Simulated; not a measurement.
# FeClS, r2SCAN: a self-consistent calculation at fixed positions

Program: an electronic-structure code (development build), plane waves with its own PAW datasets. The system is an isolated atom, molecule or cluster in a periodic box.

## Input

Lengths are in Å, energies in eV and positions fractional. Keys for the starting density, mixing and convergence are left out.

```yaml
crystal:
  lattice:
    - [14.317335, 0.0, 0.0]
    - [0.0, 14.317335, 0.0]
    - [0.0, 0.0, 14.317335]
  atoms:
    - { symbol: Fe, position: [0.5, 0.5, 0.5], spin: 4 }
    - { symbol: Cl, position: [0.626753582, 0.5, 0.587932829] }
    - { symbol: S, position: [0.387415215, 0.5, 0.578103501] }
kpoints:
  mp_grid: { grid: [1, 1, 1], shift: [0.0, 0.0, 0.0] }
magnetization:
  spin_polarized: true
scf:
  occupations: { method: methfessel_paxton, width: 0.0235 }
hamiltonian:
  pseudopotentials: { kind: paw }
  xc: r2scan
basis:
  ecutwfc: 500
```

## Result

- Free energy: -6474.0486 eV per cell, -2158.0162 eV per atom (its zero depends on the PAW datasets)
- Energy extrapolated to zero smearing: -6474.0486 eV per cell
- Valence electrons: 29
- k-points at the start of the run: 1
- Spin: collinear
- Total spin moment of the cell: about 5.0 μB

Electrons near each atom are the smooth valence density's integral over a sphere (radii in Å: Fe 1.40, Cl 1.28, S 1.32). The spheres may overlap, only waves up to 11 Å⁻¹ are summed, and the values aren't ionic charges. The spin moments are the program's own, from other spheres that don't overlap.

| Atom | Electrons | Spin moment, μB |
|---|---|---|
| Fe 1 | 15.47 | 3.25 |
| Cl 2 | 6.20 | 0.14 |
| S 3 | 5.37 | 0.33 |

Long-wave Fourier components of the smooth valence density, as its integral over the cell times exp(-iG·r), in electrons:

| h k l | d, Å | Re | Im |
|---|---|---|---|
| 0 0 1 | 14.317 | -26.5 | 6.58 |
| 0 1 0 | 14.317 | -28.3 | 0.00 |
| 1 0 0 | 14.317 | -24.7 | 1.09 |
| 0 1 1 | 10.124 | 25.9 | -6.34 |
| 0 1 -1 | 10.124 | 25.9 | 6.34 |
| 1 0 1 | 10.124 | 22.1 | -5.45 |
| 1 0 -1 | 10.124 | 23.7 | 3.85 |
| 1 1 0 | 10.124 | 24.1 | -1.08 |
| 1 -1 0 | 10.124 | 24.1 | -1.08 |
| 1 1 1 | 8.266 | -21.6 | 5.28 |
| 1 1 -1 | 8.266 | -23.2 | -3.69 |
| 1 -1 1 | 8.266 | -21.6 | 5.28 |
| 1 -1 -1 | 8.266 | -23.2 | -3.69 |
| 0 0 2 | 7.159 | 20.4 | -10.2 |

This state isn't known to be the ground state.
